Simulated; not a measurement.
# Ca3NP, r2SCAN: a self-consistent calculation at fixed positions

Program: an electronic-structure code (development build), plane waves with its own PAW datasets. The cell matches entry 1527232 of the Crystallography Open Database, at 1.040 times its volume per atom.

## Input

Lengths are in Å, energies in eV and positions fractional. Keys for the starting density, mixing and convergence are left out.

```yaml
crystal:
  lattice:
    - [4.792705, 0.0, 0.0]
    - [0.0, 4.792705, 0.0]
    - [0.0, 0.0, 4.792705]
  atoms:
    - { symbol: Ca, position: [0.0, 0.5, 0.5] }
    - { symbol: Ca, position: [0.5, 0.0, 0.5] }
    - { symbol: Ca, position: [0.5, 0.5, 0.0] }
    - { symbol: "N", position: [0.5, 0.5, 0.5] }
    - { symbol: P, position: [0.0, 0.0, 0.0] }
kpoints:
  mp_grid: { grid: [4, 4, 4], shift: [0.0, 0.0, 0.0] }
magnetization:
  spin_polarized: false
scf:
  occupations: { method: fermi_dirac }
  lower_state_search: "off"
hamiltonian:
  pseudopotentials: { kind: paw }
  xc: r2scan
basis:
  ecutwfc: 500
```

## Result

- Free energy: -6615.0107 eV per cell, -1323.0021 eV per atom (its zero depends on the PAW datasets)
- Energy extrapolated to zero smearing: -6615.0106 eV per cell
- Valence electrons: 40
- k-points at the start of the run: 10
- Spin: not polarised

Electrons near each atom are the smooth valence density's integral over a sphere (radii in Å: Ca 1.40, N 1.02, P 1.39). The spheres may overlap, only waves up to 11 Å⁻¹ are summed, and the values aren't ionic charges.

| Atom | Electrons |
|---|---|
| Ca 1 | 8.51 |
| Ca 2 | 8.51 |
| Ca 3 | 8.51 |
| N 4 | 4.84 |
| P 5 | 4.29 |

Long-wave Fourier components of the smooth valence density, as its integral over the cell times exp(-iG·r), in electrons:

| h k l | d, Å | Re | Im |
|---|---|---|---|
| 0 0 1 | 4.793 | -8.65 | 0.00 |
| 0 1 0 | 4.793 | -8.65 | 0.00 |
| 1 0 0 | 4.793 | -8.65 | 0.00 |
| 0 1 1 | 3.389 | 0.21 | 0.00 |
| 0 1 -1 | 3.389 | 0.21 | 0.00 |
| 1 0 1 | 3.389 | 0.21 | 0.00 |
| 1 0 -1 | 3.389 | 0.21 | 0.00 |
| 1 1 0 | 3.389 | 0.21 | 0.00 |
| 1 -1 0 | 3.389 | 0.21 | 0.00 |
| 1 1 1 | 2.767 | 13.8 | 0.00 |
| 1 1 -1 | 2.767 | 13.8 | 0.00 |
| 1 -1 1 | 2.767 | 13.8 | 0.00 |
| 1 -1 -1 | 2.767 | 13.8 | 0.00 |
| 0 0 2 | 2.396 | 17.2 | 0.00 |

This state isn't known to be the ground state.
